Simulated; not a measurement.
# Eu4O4, r2SCAN: a self-consistent calculation at fixed positions

Program: an electronic-structure code (development build), plane waves with its own PAW datasets. The cell is strained, with displaced atoms. It was generated, and needn't be a real material.

## Input

Lengths are in Å, energies in eV and positions fractional. Keys for the starting density, mixing and convergence are left out.

```yaml
crystal:
  lattice:
    - [-2.663474, 0.024404, 2.610807]
    - [2.650903, -5.228788, 2.549428]
    - [2.526838, 5.153532, 2.522979]
  atoms:
    - { symbol: Eu, position: [0.014389, 0.019681, 0.990692], spin: 7.0 }
    - { symbol: Eu, position: [0.041621, 0.551865, 0.536103], spin: 7.0 }
    - { symbol: Eu, position: [0.529433, 0.977743, 0.455887], spin: 7.0 }
    - { symbol: Eu, position: [0.475953, 0.503169, 0.935895], spin: 7.0 }
    - { symbol: O, position: [0.939629, 0.27703, 0.780156] }
    - { symbol: O, position: [0.036519, 0.793042, 0.256403] }
    - { symbol: O, position: [0.496163, 0.236192, 0.274083] }
    - { symbol: O, position: [0.430112, 0.765235, 0.705059] }
kpoints:
  mp_grid: { grid: [5, 3, 3], shift: [0.5, 0.5, 0.0] }
magnetization:
  spin_polarized: true
scf:
  occupations: { method: fermi_dirac }
hamiltonian:
  pseudopotentials: { kind: paw }
  xc: r2scan
basis:
  ecutwfc: 500
```

## Result

- Free energy: -37406.7962 eV per cell, -4675.8495 eV per atom (its zero depends on the PAW datasets)
- Energy extrapolated to zero smearing: -37406.7383 eV per cell
- Valence electrons: 92
- k-points at the start of the run: 23
- Spin: collinear
- Total spin moment of the cell: about 28.0 μB

Electrons near each atom are the smooth valence density's integral over a sphere (radii in Å: Eu 1.40, O 0.95). The spheres may overlap, only waves up to 11 Å⁻¹ are summed, and the values aren't ionic charges. The spin moments are the program's own, from other spheres that don't overlap.

| Atom | Electrons | Spin moment, μB |
|---|---|---|
| Eu 1 | 14.88 | 6.66 |
| Eu 2 | 15.13 | 6.30 |
| Eu 3 | 14.99 | 6.46 |
| Eu 4 | 14.95 | 6.58 |
| O 5 | 5.67 | -0.09 |
| O 6 | 5.66 | -0.09 |
| O 7 | 5.61 | -0.09 |
| O 8 | 5.78 | -0.10 |

Long-wave Fourier components of the smooth valence density, as the integral over the cell of the density times exp(-iG·r), in electrons:

| h k l | d, Å | Re | Im |
|---|---|---|---|
| 0 1 0 | 5.999 | 2.10 | 4.93 |
| 0 0 1 | 5.885 | -1.89 | 5.42 |
| 0 1 -1 | 5.190 | 0.64 | 4.13 |
| 1 0 0 | 3.729 | -0.05 | -5.18 |
| 0 1 1 | 3.623 | -0.44 | -19.4 |
| 1 -1 0 | 3.201 | -4.68 | 3.33 |
| 1 0 -1 | 3.163 | 2.71 | -2.57 |
| 0 2 -1 | 3.147 | 1.53 | -3.09 |
| 1 0 1 | 3.137 | 4.25 | 1.27 |
| 1 1 0 | 3.133 | 5.74 | 5.05 |
| 0 1 -2 | 3.098 | -4.33 | 0.33 |
| 1 -1 1 | 3.047 | 21.2 | 0.18 |
| 1 1 -1 | 3.010 | 20.0 | -13.0 |
| 0 2 0 | 3.000 | 19.2 | -2.06 |

This state isn't known to be the ground state.
